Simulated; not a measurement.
# Lu2Sr2Cu2S6, a composed functional: a self-consistent calculation at fixed positions

Program: an electronic-structure code (development build), plane waves with its own PAW datasets. The cell is strained, with displaced atoms. It was generated, and needn't be a real material.

## Input

Lengths are in Å, energies in eV and positions fractional. Keys for the starting density, mixing and convergence are left out.

```yaml
crystal:
  lattice:
    - [3.83419, 0.046934, 0.036568]
    - [1.839389, -6.237643, 0.113488]
    - [-0.093691, 0.147332, -9.847606]
  atoms:
    - { symbol: Lu, position: [0.99401, 0.983616, 0.010649] }
    - { symbol: Lu, position: [0.014186, 0.999983, 0.521361] }
    - { symbol: Sr, position: [0.723328, 0.511406, 0.73914] }
    - { symbol: Sr, position: [0.263832, 0.494551, 0.260485] }
    - { symbol: Cu, position: [0.479878, 0.106411, 0.769795] }
    - { symbol: Cu, position: [0.534321, 0.920409, 0.252391] }
    - { symbol: S, position: [0.387128, 0.288766, 0.919825] }
    - { symbol: S, position: [0.668307, 0.727798, 0.424668] }
    - { symbol: S, position: [0.631447, 0.744673, 0.076695] }
    - { symbol: S, position: [0.354877, 0.247127, 0.570334] }
    - { symbol: S, position: [0.062807, 0.845159, 0.728083] }
    - { symbol: S, position: [0.852023, 0.158011, 0.24223] }
kpoints:
  mp_grid: { grid: [5, 3, 2], shift: [0.5, 0.5, 0.5] }
magnetization:
  spin_polarized: false
scf:
  occupations: { method: fermi_dirac }
  lower_state_search: "off"
hamiltonian:
  pseudopotentials: { kind: paw }
  xc: { exchange: slater, correlation: lda }
basis:
  ecutwfc: 420
```

## Result

- Free energy: -54221.2705 eV per cell, -4518.4392 eV per atom (its zero depends on the PAW datasets)
- Energy extrapolated to zero smearing: -54221.2704 eV per cell
- Valence electrons: 144
- k-points at the start of the run: 15
- Spin: not polarised

Electrons near each atom are the smooth valence density's integral over a sphere (radii in Å: Lu 1.40, Sr 1.40, Cu 1.40, S 1.32). The spheres may overlap, only waves up to 11 Å⁻¹ are summed, and the values aren't ionic charges.

| Atom | Electrons |
|---|---|
| Lu 1 | 23.06 |
| Lu 2 | 23.29 |
| Sr 3 | 8.11 |
| Sr 4 | 8.12 |
| Cu 5 | 19.49 |
| Cu 6 | 19.35 |
| S 7 | 5.92 |
| S 8 | 5.56 |
| S 9 | 5.71 |
| S 10 | 5.62 |
| S 11 | 5.59 |
| S 12 | 5.54 |

Long-wave Fourier components of the smooth valence density, as its integral over the cell times exp(-iG·r), in electrons:

| h k l | d, Å | Re | Im |
|---|---|---|---|
| 0 0 1 | 9.843 | 0.29 | 1.34 |
| 0 1 0 | 6.258 | 61.8 | 0.13 |
| 0 1 -1 | 5.355 | -17.4 | 0.54 |
| 0 1 1 | 5.209 | 20.5 | -0.12 |
| 0 0 2 | 4.921 | -4.41 | -5.15 |
| 0 1 -2 | 3.927 | 15.6 | 10.1 |
| 0 1 2 | 3.812 | 21.9 | -2.31 |
| 1 0 0 | 3.691 | 1.94 | 2.46 |
| 1 1 0 | 3.639 | 6.80 | 7.03 |
| 1 0 -1 | 3.467 | -6.09 | 1.00 |
| 1 0 1 | 3.445 | 0.69 | 3.89 |
| 1 1 -1 | 3.444 | 7.04 | 2.52 |
| 1 1 1 | 3.383 | -7.71 | 8.55 |
| 0 0 3 | 3.281 | -1.57 | 4.74 |

This state isn't known to be the ground state.
